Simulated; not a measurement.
# K2H2F4, BLYP: a self-consistent calculation at fixed positions

Program: an electronic-structure code (development build), plane waves with its own PAW datasets. The cell matches entry 1010380 of the Crystallography Open Database, at 0.983 times its volume per atom.

## Input

Lengths are in Å, energies in eV and positions fractional. Keys for the starting density, mixing and convergence are left out.

```yaml
crystal:
  lattice:
    - [-2.818456, 2.818456, 3.385129]
    - [2.818456, -2.818456, 3.385129]
    - [2.818456, 2.818456, -3.385129]
  atoms:
    - { symbol: K, position: [0.0, 0.0, 0.0] }
    - { symbol: K, position: [0.5, 0.5, 0.0] }
    - { symbol: H, position: [0.5, 0.0, 0.5] }
    - { symbol: H, position: [0.0, 0.5, 0.5] }
    - { symbol: F, position: [0.6408, 0.1408, 0.7816] }
    - { symbol: F, position: [0.1408, 0.3592, 0.5] }
    - { symbol: F, position: [0.3592, 0.8592, 0.2184] }
    - { symbol: F, position: [0.8592, 0.6408, 0.5] }
kpoints:
  mp_grid: { grid: [4, 4, 5], shift: [0.5, 0.5, 0.0] }
magnetization:
  spin_polarized: false
scf:
  occupations: { method: cold, width: 0.1011 }
  lower_state_search: "off"
hamiltonian:
  pseudopotentials: { kind: paw }
  xc: blyp
basis:
  ecutwfc: 420
```

## Result

- Free energy: -6365.3877 eV per cell, -795.6735 eV per atom (its zero depends on the PAW datasets)
- Energy extrapolated to zero smearing: -6365.3877 eV per cell
- Valence electrons: 48
- k-points at the start of the run: 26
- Spin: not polarised

Electrons near each atom are the smooth valence density's integral over a sphere (radii in Å: K 1.40, H 0.66, F 0.96). The spheres may overlap, only waves up to 11 Å⁻¹ are summed, and the values aren't ionic charges.

| Atom | Electrons |
|---|---|
| K 1 | 8.24 |
| K 2 | 8.24 |
| H 3 | 0.97 |
| H 4 | 0.97 |
| F 5 | 6.84 |
| F 6 | 6.84 |
| F 7 | 6.84 |
| F 8 | 6.84 |

Long-wave Fourier components of the smooth valence density, as its integral over the cell times exp(-iG·r), in electrons:

| h k l | d, Å | Re | Im |
|---|---|---|---|
| 0 0 1 | 3.986 | 1.37 | 0.00 |
| 1 -1 0 | 3.986 | 1.37 | 0.00 |
| 1 1 -1 | 3.385 | 35.9 | 0.00 |
| 1 -1 1 | 2.818 | 6.26 | 0.00 |
| 1 -1 -1 | 2.818 | 6.26 | 0.00 |
| 0 2 -1 | 2.580 | -0.08 | 0.00 |
| 1 1 0 | 2.580 | -0.08 | 0.00 |
| 1 1 -2 | 2.580 | -0.08 | 0.00 |
| 2 0 -1 | 2.580 | -0.08 | 0.00 |
| 2 -1 0 | 2.362 | 14.4 | 0.00 |
| 0 1 1 | 2.362 | 14.4 | 0.00 |
| 0 1 -2 | 2.362 | -14.4 | 0.00 |
| 1 0 1 | 2.362 | -14.4 | 0.00 |
| 1 0 -2 | 2.362 | 14.4 | 0.00 |

This state isn't known to be the ground state.
